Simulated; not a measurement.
# Al3Mo2Ho2, PBE: a self-consistent calculation at fixed positions

Program: an electronic-structure code (development build), plane waves with its own PAW datasets. The cell is disordered. It was generated, and needn't be a real material.

## Input

Lengths are in Å, energies in eV and positions fractional. Keys for the starting density, mixing and convergence are left out.

```yaml
crystal:
  lattice:
    - [4.440863, -0.724771, -0.766395]
    - [0.191916, 4.887414, 0.356056]
    - [-0.632146, -0.564647, 5.729038]
  atoms:
    - { symbol: Al, position: [0.998386, 0.017852, 0.627015] }
    - { symbol: Al, position: [0.976706, 0.827026, 0.267326] }
    - { symbol: Al, position: [0.043942, 0.218726, 0.068925] }
    - { symbol: Mo, position: [0.423987, 0.768996, 0.578471] }
    - { symbol: Mo, position: [0.465985, 0.326711, 0.827595] }
    - { symbol: Ho, position: [0.406481, 0.826787, 0.056396] }
    - { symbol: Ho, position: [0.673744, 0.363963, 0.363018] }
kpoints:
  mp_grid: { grid: [4, 4, 3], shift: [0.0, 0.5, 0.5] }
magnetization:
  spin_polarized: false
scf:
  occupations: { method: fermi_dirac }
  lower_state_search: "off"
hamiltonian:
  pseudopotentials: { kind: paw }
  xc: pbe
basis:
  ecutwfc: 420
```

## Result

- Free energy: -34153.4011 eV per cell, -4879.0573 eV per atom (its zero depends on the PAW datasets)
- Energy extrapolated to zero smearing: -34152.8336 eV per cell
- Valence electrons: 79
- k-points at the start of the run: 24
- Spin: not polarised

Electrons near each atom are the smooth valence density's integral over a sphere (radii in Å: Al 1.40, Mo 1.40, Ho 1.40). The spheres may overlap, only waves up to 11 Å⁻¹ are summed, and the values aren't ionic charges.

| Atom | Electrons |
|---|---|
| Al 1 | 2.71 |
| Al 2 | 2.91 |
| Al 3 | 2.47 |
| Mo 4 | 12.88 |
| Mo 5 | 12.80 |
| Ho 6 | 19.49 |
| Ho 7 | 19.31 |

Long-wave Fourier components of the smooth valence density, as its integral over the cell times exp(-iG·r), in electrons:

| h k l | d, Å | Re | Im |
|---|---|---|---|
| 0 0 1 | 5.585 | 0.58 | -5.60 |
| 0 1 0 | 4.850 | -4.30 | 3.16 |
| 1 0 0 | 4.365 | -36.7 | -1.72 |
| 1 0 -1 | 3.985 | -16.3 | -11.6 |
| 0 1 -1 | 3.789 | 10.3 | 5.27 |
| 0 1 1 | 3.547 | 8.95 | 9.36 |
| 1 -1 0 | 3.507 | -16.1 | -6.08 |
| 1 -1 -1 | 3.216 | 3.78 | -4.16 |
| 1 0 1 | 3.069 | 5.86 | -14.6 |
| 1 1 0 | 3.033 | 20.3 | -16.7 |
| 1 1 -1 | 2.958 | 0.78 | 6.05 |
| 0 0 2 | 2.792 | 7.66 | 3.71 |
| 1 -1 1 | 2.773 | -6.97 | 15.7 |
| 1 0 -2 | 2.696 | 10.2 | -8.13 |

This state isn't known to be the ground state.
